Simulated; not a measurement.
# F2Sr2O2Pd, r2SCAN: a self-consistent calculation at fixed positions

Program: an electronic-structure code (development build), plane waves with its own PAW datasets. The cell is a known structure type with other elements put in, at an estimated volume. It was generated, and needn't be a real material.

## Input

Lengths are in Å, energies in eV and positions fractional. Keys for the starting density, mixing and convergence are left out.

```yaml
crystal:
  lattice:
    - [0.0, 3.998042, 0.0]
    - [3.998042, 0.0, 0.0]
    - [1.999021, 1.999021, -6.782466]
  atoms:
    - { symbol: F, position: [0.75, 0.25, 0.5] }
    - { symbol: F, position: [0.25, 0.75, 0.5] }
    - { symbol: Sr, position: [0.3652, 0.3652, 0.2696] }
    - { symbol: Sr, position: [0.6348, 0.6348, 0.7304] }
    - { symbol: O, position: [0.5, 0.0, 0.0] }
    - { symbol: O, position: [0.0, 0.5, 0.0] }
    - { symbol: Pd, position: [0.0, 0.0, 0.0] }
kpoints:
  mp_grid: { grid: [5, 5, 3], shift: [0.5, 0.5, 0.5] }
magnetization:
  spin_polarized: false
scf:
  occupations: { method: fermi_dirac }
  lower_state_search: "off"
hamiltonian:
  pseudopotentials: { kind: paw }
  xc: r2scan
basis:
  ecutwfc: 500
```

## Result

- Free energy: -16861.3921 eV per cell, -2408.7703 eV per atom (its zero depends on the PAW datasets)
- Energy extrapolated to zero smearing: -16861.3605 eV per cell
- Valence electrons: 64
- k-points at the start of the run: 24
- Spin: not polarised

Electrons near each atom are the smooth valence density's integral over a sphere (radii in Å: F 0.96, Sr 1.40, O 0.95, Pd 1.40). The spheres may overlap, only waves up to 11 Å⁻¹ are summed, and the values aren't ionic charges.

| Atom | Electrons |
|---|---|
| F 1 | 6.74 |
| F 2 | 6.74 |
| Sr 3 | 8.03 |
| Sr 4 | 8.03 |
| O 5 | 5.72 |
| O 6 | 5.72 |
| Pd 7 | 17.69 |

Long-wave Fourier components of the smooth valence density, as its integral over the cell times exp(-iG·r), in electrons:

| h k l | d, Å | Re | Im |
|---|---|---|---|
| 0 0 1 | 6.782 | 12.3 | 0.00 |
| 0 1 0 | 3.835 | 5.60 | 0.00 |
| 0 1 1 | 3.835 | 5.60 | 0.00 |
| 1 0 0 | 3.835 | 5.60 | 0.00 |
| 1 0 1 | 3.835 | 5.60 | 0.00 |
| 0 0 2 | 3.391 | 23.8 | 0.00 |
| 0 1 2 | 2.995 | 19.2 | 0.00 |
| 0 1 -1 | 2.995 | 19.2 | 0.00 |
| 1 0 2 | 2.995 | 19.2 | 0.00 |
| 1 0 -1 | 2.995 | 19.2 | 0.00 |
| 1 1 1 | 2.827 | 0.29 | 0.00 |
| 1 -1 0 | 2.827 | 0.29 | 0.00 |
| 1 1 0 | 2.609 | 11.4 | 0.00 |
| 1 1 2 | 2.609 | 11.4 | 0.00 |

This state isn't known to be the ground state.
